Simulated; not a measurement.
# TlCl, Hartree-Fock: a self-consistent calculation at fixed positions

Program: an electronic-structure code (development build), plane waves with its own PAW datasets. The cell is a known structure type with other elements put in, at an estimated volume. It was generated, and needn't be a real material.

## Input

Lengths are in Å, energies in eV and positions fractional. Keys for the starting density, mixing and convergence are left out.

```yaml
crystal:
  lattice:
    - [3.828272, 0.0, 0.0]
    - [0.0, 3.828272, 0.0]
    - [0.0, 0.0, 3.828272]
  atoms:
    - { symbol: Tl, position: [0.0, 0.0, 0.0] }
    - { symbol: Cl, position: [0.5, 0.5, 0.5] }
kpoints:
  mp_grid: { grid: [3, 3, 3], shift: [0, 0, 0] }
magnetization:
  spin_polarized: false
scf:
  occupations: { method: fermi_dirac }
hamiltonian:
  pseudopotentials: { kind: paw }
  xc: hf
basis:
  ecutwfc: 420
```

## Result

The hybrid ran on the mesh above. Its free energy and density were then corrected to a 5×5×5 mesh, by adding the change that a PBE run showed between the two meshes.

- Free energy: -12378.1961 eV per cell, -6189.0981 eV per atom (its zero depends on the PAW datasets)
- Valence electrons: 20
- k-points at the start of the run: 4
- Spin: not polarised

Electrons near each atom are the smooth valence density's integral over a sphere (radii in Å: Tl 1.40, Cl 1.28). The spheres may overlap, only waves up to 11 Å⁻¹ are summed, and the values aren't ionic charges.

| Atom | Electrons |
|---|---|
| Tl 1 | 11.09 |
| Cl 2 | 6.27 |

Long-wave Fourier components of the smooth valence density, as its integral over the cell times exp(-iG·r), in electrons:

| h k l | d, Å | Re | Im |
|---|---|---|---|
| 0 0 1 | 3.828 | 3.80 | 0.00 |
| 0 1 0 | 3.828 | 3.80 | 0.00 |
| 1 0 0 | 3.828 | 3.80 | 0.00 |
| 0 1 1 | 2.707 | 9.22 | 0.00 |
| 0 1 -1 | 2.707 | 9.22 | 0.00 |
| 1 0 1 | 2.707 | 9.22 | 0.00 |
| 1 0 -1 | 2.707 | 9.22 | 0.00 |
| 1 1 0 | 2.707 | 9.22 | 0.00 |
| 1 -1 0 | 2.707 | 9.22 | 0.00 |
| 1 1 1 | 2.210 | 2.85 | 0.00 |
| 1 1 -1 | 2.210 | 2.85 | 0.00 |
| 1 -1 1 | 2.210 | 2.85 | 0.00 |
| 1 -1 -1 | 2.210 | 2.85 | 0.00 |
| 0 0 2 | 1.914 | 4.68 | 0.00 |

This state isn't known to be the ground state.
